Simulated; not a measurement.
# O2N4C2H8, PBEsol: a self-consistent calculation at fixed positions

Program: an electronic-structure code (development build), plane waves with its own PAW datasets. The cell matches entry 2022025 of the Crystallography Open Database, at 1.013 times its volume per atom.

## Input

Lengths are in Å, energies in eV and positions fractional. Keys for the starting density, mixing and convergence are left out.

```yaml
crystal:
  lattice:
    - [5.60203837, 0.0, 0.0]
    - [0.0, 5.60203837, 0.0]
    - [0.0, 0.0, 4.7061943]
  atoms:
    - { symbol: O, position: [0.0, 0.5, 0.59646] }
    - { symbol: O, position: [0.5, 0.0, 0.40354] }
    - { symbol: "N", position: [0.14488, 0.64488, 0.17833] }
    - { symbol: "N", position: [0.64488, 0.85512, 0.82167] }
    - { symbol: "N", position: [0.85512, 0.35512, 0.17833] }
    - { symbol: "N", position: [0.35512, 0.14488, 0.82167] }
    - { symbol: C, position: [0.0, 0.5, 0.32812] }
    - { symbol: C, position: [0.5, 0.0, 0.67188] }
    - { symbol: H, position: [0.2516, 0.7516, 0.2893] }
    - { symbol: H, position: [0.7516, 0.7484, 0.7107] }
    - { symbol: H, position: [0.7484, 0.2484, 0.2893] }
    - { symbol: H, position: [0.2484, 0.2516, 0.7107] }
    - { symbol: H, position: [0.1438, 0.6438, 0.9707] }
    - { symbol: H, position: [0.6438, 0.8562, 0.0293] }
    - { symbol: H, position: [0.8562, 0.3562, 0.9707] }
    - { symbol: H, position: [0.3562, 0.1438, 0.0293] }
kpoints:
  mp_grid: { grid: [3, 3, 4], shift: [0.0, 0.0, 0.5] }
magnetization:
  spin_polarized: false
scf:
  occupations: { method: fermi_dirac }
  lower_state_search: "off"
hamiltonian:
  pseudopotentials: { kind: paw }
  xc: pbesol
basis:
  ecutwfc: 420
```

## Result

- Free energy: -3258.1547 eV per cell, -203.6347 eV per atom (its zero depends on the PAW datasets)
- Energy extrapolated to zero smearing: -3258.1547 eV per cell
- Valence electrons: 48
- k-points at the start of the run: 6
- Spin: not polarised

Electrons near each atom are the smooth valence density's integral over a sphere (radii in Å: O 0.95, N 1.02, C 1.06, H 0.66). The spheres may overlap, only waves up to 11 Å⁻¹ are summed, and the values aren't ionic charges.

| Atom | Electrons |
|---|---|
| O 1 | 5.95 |
| O 2 | 5.95 |
| N 3 | 5.68 |
| N 4 | 5.68 |
| N 5 | 5.68 |
| N 6 | 5.68 |
| C 7 | 5.59 |
| C 8 | 5.59 |
| H 9 | 0.98 |
| H 10 | 0.98 |
| H 11 | 0.98 |
| H 12 | 0.98 |
| H 13 | 1.02 |
| H 14 | 1.02 |
| H 15 | 1.02 |
| H 16 | 1.02 |

Long-wave Fourier components of the smooth valence density, as its integral over the cell times exp(-iG·r), in electrons:

| h k l | d, Å | Re | Im |
|---|---|---|---|
| 0 0 1 | 4.706 | -1.87 | 0.00 |
| 1 1 0 | 3.961 | -22.6 | 0.00 |
| 1 -1 0 | 3.961 | -22.6 | 0.00 |
| 0 1 1 | 3.603 | 0.00 | 7.02 |
| 0 1 -1 | 3.603 | 0.00 | -7.02 |
| 1 0 1 | 3.603 | 0.00 | -7.02 |
| 1 0 -1 | 3.603 | 0.00 | 7.02 |
| 1 1 1 | 3.031 | 6.33 | -9.76 |
| 1 1 -1 | 3.031 | 6.33 | 9.76 |
| 1 -1 1 | 3.031 | 6.33 | 9.76 |
| 1 -1 -1 | 3.031 | 6.33 | -9.76 |
| 0 2 0 | 2.801 | 6.66 | 0.00 |
| 2 0 0 | 2.801 | 6.66 | 0.00 |
| 1 2 0 | 2.505 | -10.5 | 0.00 |

This state isn't known to be the ground state.
